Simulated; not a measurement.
# O4Ag4K4, r2SCAN: a self-consistent calculation at fixed positions

Program: an electronic-structure code (development build), plane waves with its own PAW datasets. The cell matches entry 1535581 of the Crystallography Open Database, at 1.030 times its volume per atom.

## Input

Lengths are in Å, energies in eV and positions fractional. Keys for the starting density, mixing and convergence are left out.

```yaml
crystal:
  lattice:
    - [-5.00441731, 5.00441731, 2.75465101]
    - [5.00441731, -5.00441731, 2.75465101]
    - [5.00441731, 5.00441731, -2.75465101]
  atoms:
    - { symbol: O, position: [0.2469, 0.4534, 0.2065] }
    - { symbol: O, position: [0.5466, 0.7531, 0.7935] }
    - { symbol: O, position: [0.2469, 0.0404, 0.7935] }
    - { symbol: O, position: [0.9596, 0.7531, 0.2065] }
    - { symbol: Ag, position: [0.398, 0.602, 0.5] }
    - { symbol: Ag, position: [0.398, 0.898, 0.796] }
    - { symbol: Ag, position: [0.102, 0.898, 0.5] }
    - { symbol: Ag, position: [0.102, 0.602, 0.204] }
    - { symbol: K, position: [0.7413, 0.9184, 0.1771] }
    - { symbol: K, position: [0.0816, 0.2587, 0.8229] }
    - { symbol: K, position: [0.7413, 0.5642, 0.8229] }
    - { symbol: K, position: [0.4358, 0.2587, 0.1771] }
kpoints:
  mp_grid: { grid: [4, 4, 3], shift: [0.5, 0.5, 0.0] }
magnetization:
  spin_polarized: false
scf:
  occupations: { method: methfessel_paxton, width: 0.0317 }
  lower_state_search: "off"
hamiltonian:
  pseudopotentials: { kind: paw }
  xc: r2scan
basis:
  ecutwfc: 500
```

## Result

- Free energy: -38860.1943 eV per cell, -3238.3495 eV per atom (its zero depends on the PAW datasets)
- Energy extrapolated to zero smearing: -38860.1943 eV per cell
- Valence electrons: 136
- k-points at the start of the run: 16
- Spin: not polarised

Electrons near each atom are the smooth valence density's integral over a sphere (radii in Å: O 0.95, Ag 1.40, K 1.40). The spheres may overlap, only waves up to 11 Å⁻¹ are summed, and the values aren't ionic charges.

| Atom | Electrons |
|---|---|
| O 1 | 5.61 |
| O 2 | 5.61 |
| O 3 | 5.61 |
| O 4 | 5.61 |
| Ag 5 | 18.16 |
| Ag 6 | 18.16 |
| Ag 7 | 18.16 |
| Ag 8 | 18.16 |
| K 9 | 7.86 |
| K 10 | 7.86 |
| K 11 | 7.86 |
| K 12 | 7.86 |

Long-wave Fourier components of the smooth valence density, as its integral over the cell times exp(-iG·r), in electrons:

| h k l | d, Å | Re | Im |
|---|---|---|---|
| 1 -1 0 | 7.077 | -4.73 | 0.00 |
| 0 0 1 | 7.077 | -4.73 | 0.00 |
| 1 -1 -1 | 5.004 | -11.4 | 0.00 |
| 1 -1 1 | 5.004 | -11.4 | 0.00 |
| 0 1 0 | 4.826 | -0.80 | 38.8 |
| 0 1 -1 | 4.826 | -0.80 | -38.8 |
| 1 0 0 | 4.826 | -0.80 | -38.8 |
| 1 0 -1 | 4.826 | -0.80 | 38.8 |
| 2 -2 0 | 3.539 | -26.5 | 0.00 |
| 0 0 2 | 3.539 | -26.5 | 0.00 |
| 2 -1 -1 | 3.474 | 0.00 | 8.56 |
| 0 1 1 | 3.474 | 0.00 | 8.56 |
| 0 1 -2 | 3.474 | 0.00 | -8.56 |
| 1 0 1 | 3.474 | 0.00 | -8.56 |

This state isn't known to be the ground state.
